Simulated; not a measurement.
# IrCd2Na3O6, r2SCAN: a self-consistent calculation at fixed positions

Program: an electronic-structure code (development build), plane waves with its own PAW datasets. The cell is strained, with displaced atoms. It was generated, and needn't be a real material.

## Input

Lengths are in Å, energies in eV and positions fractional. Keys for the starting density, mixing and convergence are left out.

```yaml
crystal:
  lattice:
    - [2.975303, 5.065563, -0.107959]
    - [2.867431, -5.00312, 0.164078]
    - [1.949703, 0.170105, -5.421845]
  atoms:
    - { symbol: Ir, position: [0.997026, 0.990046, 0.989058] }
    - { symbol: Cd, position: [0.679575, 0.366992, 0.032419] }
    - { symbol: Cd, position: [0.330722, 0.640067, 0.965998] }
    - { symbol: Na, position: [0.460842, 0.488309, 0.53642] }
    - { symbol: Na, position: [0.823939, 0.171085, 0.475794] }
    - { symbol: Na, position: [0.231412, 0.866546, 0.525562] }
    - { symbol: O, position: [0.601282, 0.890486, 0.282381] }
    - { symbol: O, position: [0.051833, 0.354559, 0.721532] }
    - { symbol: O, position: [0.285088, 0.009949, 0.805532] }
    - { symbol: O, position: [0.869445, 0.592933, 0.251861] }
    - { symbol: O, position: [0.735256, 0.733296, 0.826486] }
    - { symbol: O, position: [0.21329, 0.236644, 0.224502] }
kpoints:
  mp_grid: { grid: [4, 4, 4], shift: [0.5, 0.0, 0.0] }
magnetization:
  spin_polarized: false
scf:
  occupations: { method: fermi_dirac, width: 0.012 }
  lower_state_search: "off"
hamiltonian:
  pseudopotentials: { kind: paw }
  xc: r2scan
basis:
  ecutwfc: 500
```

## Result

- Free energy: -36358.2546 eV per cell, -3029.8545 eV per atom (its zero depends on the PAW datasets)
- Energy extrapolated to zero smearing: -36358.2540 eV per cell
- Valence electrons: 120
- k-points at the start of the run: 32
- Spin: not polarised

Electrons near each atom are the smooth valence density's integral over a sphere (radii in Å: Ir 1.40, Cd 1.40, Na 1.40, O 0.95). The spheres may overlap, only waves up to 11 Å⁻¹ are summed, and the values aren't ionic charges.

| Atom | Electrons |
|---|---|
| Ir 1 | 16.21 |
| Cd 2 | 18.85 |
| Cd 3 | 18.69 |
| Na 4 | 8.59 |
| Na 5 | 8.60 |
| Na 6 | 8.69 |
| O 7 | 5.56 |
| O 8 | 5.56 |
| O 9 | 5.84 |
| O 10 | 5.60 |
| O 11 | 5.69 |
| O 12 | 5.56 |

Long-wave Fourier components of the smooth valence density, as its integral over the cell times exp(-iG·r), in electrons:

| h k l | d, Å | Re | Im |
|---|---|---|---|
| 0 0 1 | 5.434 | 27.5 | 1.89 |
| 1 -1 0 | 5.028 | 4.98 | 2.02 |
| 1 0 0 | 4.841 | -0.93 | -1.54 |
| 0 1 0 | 4.833 | -5.90 | 1.50 |
| 1 0 1 | 4.360 | 12.9 | 4.20 |
| 0 1 1 | 4.198 | -13.8 | 4.78 |
| 1 -1 1 | 3.795 | 1.86 | -4.08 |
| 1 -1 -1 | 3.594 | 9.22 | -6.99 |
| 0 1 -1 | 3.217 | -2.27 | 3.25 |
| 1 0 -1 | 3.155 | -10.9 | 1.23 |
| 1 1 1 | 2.870 | 18.2 | 5.62 |
| 2 -1 0 | 2.867 | 15.6 | -2.47 |
| 1 -2 0 | 2.862 | 10.7 | -2.16 |
| 2 -1 1 | 2.800 | 30.0 | -6.61 |

This state isn't known to be the ground state.
